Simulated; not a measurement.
# OF, r2SCAN: a self-consistent calculation at fixed positions

Program: an electronic-structure code (development build), plane waves with its own PAW datasets. The system is an isolated atom, molecule or cluster in a periodic box.

## Input

Lengths are in Å, energies in eV and positions fractional. Keys for the starting density, mixing and convergence are left out.

```yaml
crystal:
  lattice:
    - [11.878827, 0.0, 0.0]
    - [0.0, 12.23211, 0.0]
    - [0.0, 0.0, 10.606854]
  atoms:
    - { symbol: O, position: [0.305472, 0.241266, 0.685234] }
    - { symbol: F, position: [0.285607, 0.369879, 0.686402] }
kpoints:
  mp_grid: { grid: [1, 1, 1], shift: [0.0, 0.0, 0.0] }
magnetization:
  spin_polarized: false
scf:
  occupations: { method: fermi_dirac }
  lower_state_search: "off"
hamiltonian:
  pseudopotentials: { kind: paw }
  xc: r2scan
basis:
  ecutwfc: 500
```

## Result

- Free energy: -1370.2243 eV per cell, -685.1121 eV per atom (its zero depends on the PAW datasets)
- Energy extrapolated to zero smearing: -1370.1118 eV per cell
- Valence electrons: 13
- k-points at the start of the run: 1
- Spin: not polarised

Electrons near each atom are the smooth valence density's integral over a sphere (radii in Å: O 0.95, F 0.96). The spheres may overlap, only waves up to 11 Å⁻¹ are summed, and the values aren't ionic charges.

| Atom | Electrons |
|---|---|
| O 1 | 5.14 |
| F 2 | 6.46 |

Long-wave Fourier components of the smooth valence density, as its integral over the cell times exp(-iG·r), in electrons:

| h k l | d, Å | Re | Im |
|---|---|---|---|
| 0 1 0 | 12.232 | -4.41 | -10.9 |
| 1 0 0 | 11.879 | -3.52 | -12.2 |
| 0 0 1 | 10.607 | -4.96 | 11.6 |
| 1 1 0 | 8.522 | -9.24 | 7.26 |
| 1 -1 0 | 8.522 | 11.1 | 1.19 |
| 0 1 1 | 8.014 | 11.4 | 0.19 |
| 0 1 -1 | 8.014 | -8.05 | 8.11 |
| 1 0 1 | 7.912 | 12.3 | 1.51 |
| 1 0 -1 | 7.912 | -9.56 | 7.79 |
| 1 1 1 | 6.643 | -2.98 | -11.0 |
| 1 1 -1 | 6.643 | 10.0 | 5.49 |
| 1 -1 1 | 6.643 | -5.32 | 9.48 |
| 1 -1 -1 | 6.643 | -3.15 | -10.4 |
| 0 2 0 | 6.116 | -5.88 | 5.95 |

This state isn't known to be the ground state.
